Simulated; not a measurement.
# Re2Si4Er4, PBE: a self-consistent calculation at fixed positions

Program: an electronic-structure code (development build), plane waves with its own PAW datasets. The cell is a known structure type with other elements put in, then strained and with its atoms displaced. It was generated, and needn't be a real material.

## Input

Lengths are in Å, energies in eV and positions fractional. Keys for the starting density, mixing and convergence are left out.

```yaml
crystal:
  lattice:
    - [0.003169, 4.184353, -0.002389]
    - [5.295936, -2.088176, 0.016866]
    - [-0.514737, 2.096837, -8.854522]
  atoms:
    - { symbol: Re, position: [0.267498, 0.909358, 0.360932] }
    - { symbol: Re, position: [0.741133, 0.09497, 0.634264] }
    - { symbol: Si, position: [0.341844, 0.289665, 0.55771] }
    - { symbol: Si, position: [0.634327, 0.743671, 0.442225] }
    - { symbol: Si, position: [0.471298, 0.855712, 0.888371] }
    - { symbol: Si, position: [0.508844, 0.141738, 0.115357] }
    - { symbol: Er, position: [0.043307, 0.660923, 0.666103] }
    - { symbol: Er, position: [0.041359, 0.338568, 0.331681] }
    - { symbol: Er, position: [0.1876, 0.275539, 0.900767] }
    - { symbol: Er, position: [0.773861, 0.721394, 0.121741] }
kpoints:
  mp_grid: { grid: [5, 4, 2], shift: [0.0, 0.5, 0.0] }
magnetization:
  spin_polarized: false
scf:
  occupations: { method: fermi_dirac }
  lower_state_search: "off"
hamiltonian:
  pseudopotentials: { kind: paw }
  xc: pbe
basis:
  ecutwfc: 420
```

## Result

- Free energy: -72628.0839 eV per cell, -7262.8084 eV per atom (its zero depends on the PAW datasets)
- Energy extrapolated to zero smearing: -72626.9910 eV per cell
- Valence electrons: 134
- k-points at the start of the run: 20
- Spin: not polarised

Electrons near each atom are the smooth valence density's integral over a sphere (radii in Å: Re 1.40, Si 1.40, Er 1.40). The spheres may overlap, only waves up to 11 Å⁻¹ are summed, and the values aren't ionic charges.

| Atom | Electrons |
|---|---|
| Re 1 | 13.81 |
| Re 2 | 13.78 |
| Si 3 | 3.82 |
| Si 4 | 3.95 |
| Si 5 | 3.42 |
| Si 6 | 3.50 |
| Er 7 | 20.16 |
| Er 8 | 20.16 |
| Er 9 | 20.02 |
| Er 10 | 20.07 |

Long-wave Fourier components of the smooth valence density, as its integral over the cell times exp(-iG·r), in electrons:

| h k l | d, Å | Re | Im |
|---|---|---|---|
| 0 0 1 | 8.852 | -8.29 | -2.74 |
| 0 1 0 | 5.288 | -3.15 | -0.24 |
| 0 1 -1 | 4.667 | -9.79 | -1.55 |
| 0 0 2 | 4.426 | -10.8 | -1.28 |
| 0 1 1 | 4.422 | 0.20 | -1.48 |
| 1 0 0 | 3.819 | 33.4 | -8.10 |
| 1 -1 1 | 3.817 | 36.2 | -8.67 |
| 1 0 1 | 3.785 | -2.27 | 5.88 |
| 1 -1 0 | 3.780 | 0.57 | 8.69 |
| 0 1 -2 | 3.501 | -33.6 | -5.10 |
| 0 1 2 | 3.296 | 43.2 | -3.28 |
| 1 -1 2 | 3.283 | -7.14 | 4.17 |
| 1 0 -1 | 3.282 | -14.2 | 1.04 |
| 1 0 2 | 3.218 | 30.3 | 3.12 |

This state isn't known to be the ground state.
